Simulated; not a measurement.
# Pb2Cd2Br2Se4, PBE: a self-consistent calculation at fixed positions

Program: an electronic-structure code (development build), plane waves with its own PAW datasets. The cell is a known structure type with other elements put in, at an estimated volume. It was generated, and needn't be a real material.

## Input

Lengths are in Å, energies in eV and positions fractional. Keys for the starting density, mixing and convergence are left out.

```yaml
crystal:
  lattice:
    - [0.0, 4.018171, 0.0]
    - [6.546302, -2.009085, 0.0]
    - [0.150058, 0.0, -9.769178]
  atoms:
    - { symbol: Pb, position: [0.28679, 0.57358, 0.31286] }
    - { symbol: Pb, position: [0.71321, 0.42642, 0.68714] }
    - { symbol: Cd, position: [0.0, 0.0, 0.5] }
    - { symbol: Cd, position: [0.0, 0.0, 0.0] }
    - { symbol: Br, position: [0.36088, 0.72176, 0.9234] }
    - { symbol: Br, position: [0.63912, 0.27824, 0.0766] }
    - { symbol: Se, position: [0.92128, 0.84256, 0.25835] }
    - { symbol: Se, position: [0.07872, 0.15744, 0.74165] }
    - { symbol: Se, position: [0.35803, 0.71606, 0.55798] }
    - { symbol: Se, position: [0.64197, 0.28394, 0.44202] }
kpoints:
  mp_grid: { grid: [5, 3, 2], shift: [0.5, 0.5, 0.5] }
magnetization:
  spin_polarized: false
scf:
  occupations: { method: gaussian, width: 0.0153 }
  lower_state_search: "off"
hamiltonian:
  pseudopotentials: { kind: paw }
  xc: pbe
basis:
  ecutwfc: 420
```

## Result

- Free energy: -67767.8370 eV per cell, -6776.7837 eV per atom (its zero depends on the PAW datasets)
- Energy extrapolated to zero smearing: -67767.8364 eV per cell
- Valence electrons: 146
- k-points at the start of the run: 15
- Spin: not polarised

Electrons near each atom are the smooth valence density's integral over a sphere (radii in Å: Pb 1.40, Cd 1.40, Br 1.40, Se 1.40). The spheres may overlap, only waves up to 11 Å⁻¹ are summed, and the values aren't ionic charges.

| Atom | Electrons |
|---|---|
| Pb 1 | 12.04 |
| Pb 2 | 12.04 |
| Cd 3 | 18.79 |
| Cd 4 | 18.62 |
| Br 5 | 6.04 |
| Br 6 | 6.04 |
| Se 7 | 15.06 |
| Se 8 | 15.06 |
| Se 9 | 15.06 |
| Se 10 | 15.06 |

Long-wave Fourier components of the smooth valence density, as its integral over the cell times exp(-iG·r), in electrons:

| h k l | d, Å | Re | Im |
|---|---|---|---|
| 0 0 1 | 9.769 | -28.7 | 0.00 |
| 0 1 0 | 6.545 | 22.6 | 0.00 |
| 0 1 1 | 5.477 | 28.6 | 0.00 |
| 0 1 -1 | 5.400 | -7.14 | 0.00 |
| 0 0 2 | 4.885 | 17.8 | 0.00 |
| 0 1 2 | 3.944 | 25.7 | 0.00 |
| 0 1 -2 | 3.886 | 22.6 | 0.00 |
| 1 0 0 | 3.841 | 27.5 | 0.00 |
| 1 -1 0 | 3.841 | 27.5 | 0.00 |
| 1 -1 -1 | 3.580 | 15.3 | 0.00 |
| 1 0 1 | 3.580 | 15.3 | 0.00 |
| 1 0 -1 | 3.569 | 5.12 | 0.00 |
| 1 -1 1 | 3.569 | 5.13 | 0.00 |
| 0 2 0 | 3.273 | 1.81 | 0.00 |

This state isn't known to be the ground state.
